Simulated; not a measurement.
# Mg2Si2Na2, PBE: a self-consistent calculation at fixed positions

Program: an electronic-structure code (development build), plane waves with its own PAW datasets. The cell is disordered. It was generated, and needn't be a real material.

## Input

Lengths are in Å, energies in eV and positions fractional. Keys for the starting density, mixing and convergence are left out.

```yaml
crystal:
  lattice:
    - [4.799776, 0.46119, 0.15016]
    - [-0.38978, 5.615383, 0.420108]
    - [-0.533473, 1.010919, 5.3538]
  atoms:
    - { symbol: Mg, position: [0.707265, 0.474972, 0.956925] }
    - { symbol: Mg, position: [0.422519, 0.933859, 0.684564] }
    - { symbol: Si, position: [0.455343, 0.064886, 0.189457] }
    - { symbol: Si, position: [0.915601, 0.807538, 0.53936] }
    - { symbol: Na, position: [0.945979, 0.956601, 6.5e-05] }
    - { symbol: Na, position: [0.202774, 0.44332, 0.364523] }
kpoints:
  mp_grid: { grid: [4, 4, 4], shift: [0.5, 0.0, 0.5] }
magnetization:
  spin_polarized: false
scf:
  occupations: { method: fermi_dirac }
  lower_state_search: "off"
hamiltonian:
  pseudopotentials: { kind: paw }
  xc: pbe
basis:
  ecutwfc: 420
```

## Result

- Free energy: -8089.9759 eV per cell, -1348.3293 eV per atom (its zero depends on the PAW datasets)
- Energy extrapolated to zero smearing: -8089.9358 eV per cell
- Valence electrons: 46
- k-points at the start of the run: 32
- Spin: not polarised

Electrons near each atom are the smooth valence density's integral over a sphere (radii in Å: Mg 1.40, Si 1.40, Na 1.40). The spheres may overlap, only waves up to 11 Å⁻¹ are summed, and the values aren't ionic charges.

| Atom | Electrons |
|---|---|
| Mg 1 | 8.88 |
| Mg 2 | 9.00 |
| Si 3 | 3.09 |
| Si 4 | 3.07 |
| Na 5 | 8.50 |
| Na 6 | 8.33 |

Long-wave Fourier components of the smooth valence density, as its integral over the cell times exp(-iG·r), in electrons:

| h k l | d, Å | Re | Im |
|---|---|---|---|
| 0 1 0 | 5.440 | 3.20 | 3.06 |
| 0 0 1 | 5.272 | 5.90 | 2.40 |
| 1 0 0 | 4.814 | -0.36 | -0.04 |
| 0 1 1 | 4.416 | -4.91 | 7.06 |
| 1 1 0 | 3.685 | -2.10 | -1.26 |
| 1 0 -1 | 3.663 | 8.52 | 20.8 |
| 1 -1 0 | 3.530 | 0.78 | -2.62 |
| 1 0 1 | 3.456 | -0.36 | 7.81 |
| 0 1 -1 | 3.366 | 6.53 | -8.46 |
| 1 -1 -1 | 3.277 | 2.00 | -4.78 |
| 1 1 1 | 3.232 | 23.8 | -3.96 |
| 1 1 -1 | 2.846 | 1.77 | -4.76 |
| 0 2 1 | 2.730 | 4.63 | 1.75 |
| 0 2 0 | 2.720 | 21.1 | 14.5 |

This state isn't known to be the ground state.
